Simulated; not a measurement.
# CuYO2, revPBE0: a self-consistent calculation at fixed positions

Program: an electronic-structure code (development build), plane waves with its own PAW datasets. The cell is a known structure type with other elements put in, at an estimated volume. It was generated, and needn't be a real material.

## Input

Lengths are in Å, energies in eV and positions fractional. Keys for the starting density, mixing and convergence are left out.

```yaml
crystal:
  lattice:
    - [3.756208, 0.0, 0.0]
    - [-1.878104, 3.252974, 0.0]
    - [0.0, -2.168646, 5.590179]
  atoms:
    - { symbol: Cu, position: [0.0, 0.0, 0.0], spin: 1.0 }
    - { symbol: "Y", position: [0.5, 0.0, 0.5] }
    - { symbol: O, position: [0.108, 0.216, 0.324] }
    - { symbol: O, position: [0.892, 0.784, 0.676] }
kpoints:
  mp_grid: { grid: [3, 4, 2], shift: [0, 0, 0] }
magnetization:
  spin_polarized: true
scf:
  occupations: { method: gaussian, width: 0.0129 }
hamiltonian:
  pseudopotentials: { kind: paw }
  xc: revpbe0
basis:
  ecutwfc: 420
```

## Result

The hybrid ran on the mesh above. Its free energy and density were then corrected to a 6×6×3 mesh, by adding the change that a revPBE run showed between the two meshes.

- Free energy: -11622.8238 eV per cell, -2905.7059 eV per atom (its zero depends on the PAW datasets)
- Valence electrons: 42
- Spin: collinear, with every site's spin moment under 0.01 μB

Electrons near each atom are the smooth valence density's integral over a sphere (radii in Å: Cu 1.40, Y 1.40, O 0.95). The spheres may overlap, only waves up to 11 Å⁻¹ are summed, and the values aren't ionic charges.

| Atom | Electrons |
|---|---|
| Cu 1 | 19.13 |
| Y 2 | 8.74 |
| O 3 | 5.74 |
| O 4 | 5.74 |

Long-wave Fourier components of the smooth valence density, as its integral over the cell times exp(-iG·r), in electrons:

| h k l | d, Å | Re | Im |
|---|---|---|---|
| 0 0 1 | 5.590 | 3.94 | 0.00 |
| 0 1 -1 | 3.193 | 16.8 | 0.00 |
| 1 0 0 | 3.193 | 16.8 | 0.00 |
| 1 -1 0 | 3.193 | 16.8 | 0.00 |
| 0 1 0 | 3.033 | 21.8 | 0.00 |
| 1 0 -1 | 3.033 | 21.8 | 0.00 |
| 1 -1 1 | 3.033 | 21.8 | 0.00 |
| 0 0 2 | 2.795 | 13.9 | 0.00 |
| 0 1 -2 | 2.570 | 10.5 | 0.00 |
| 1 0 1 | 2.570 | 10.5 | 0.00 |
| 1 -1 -1 | 2.570 | 10.5 | 0.00 |
| 1 -1 2 | 2.335 | 1.80 | 0.00 |
| 0 1 1 | 2.335 | 1.80 | 0.00 |
| 1 0 -2 | 2.335 | 1.80 | 0.00 |

This state isn't known to be the ground state.
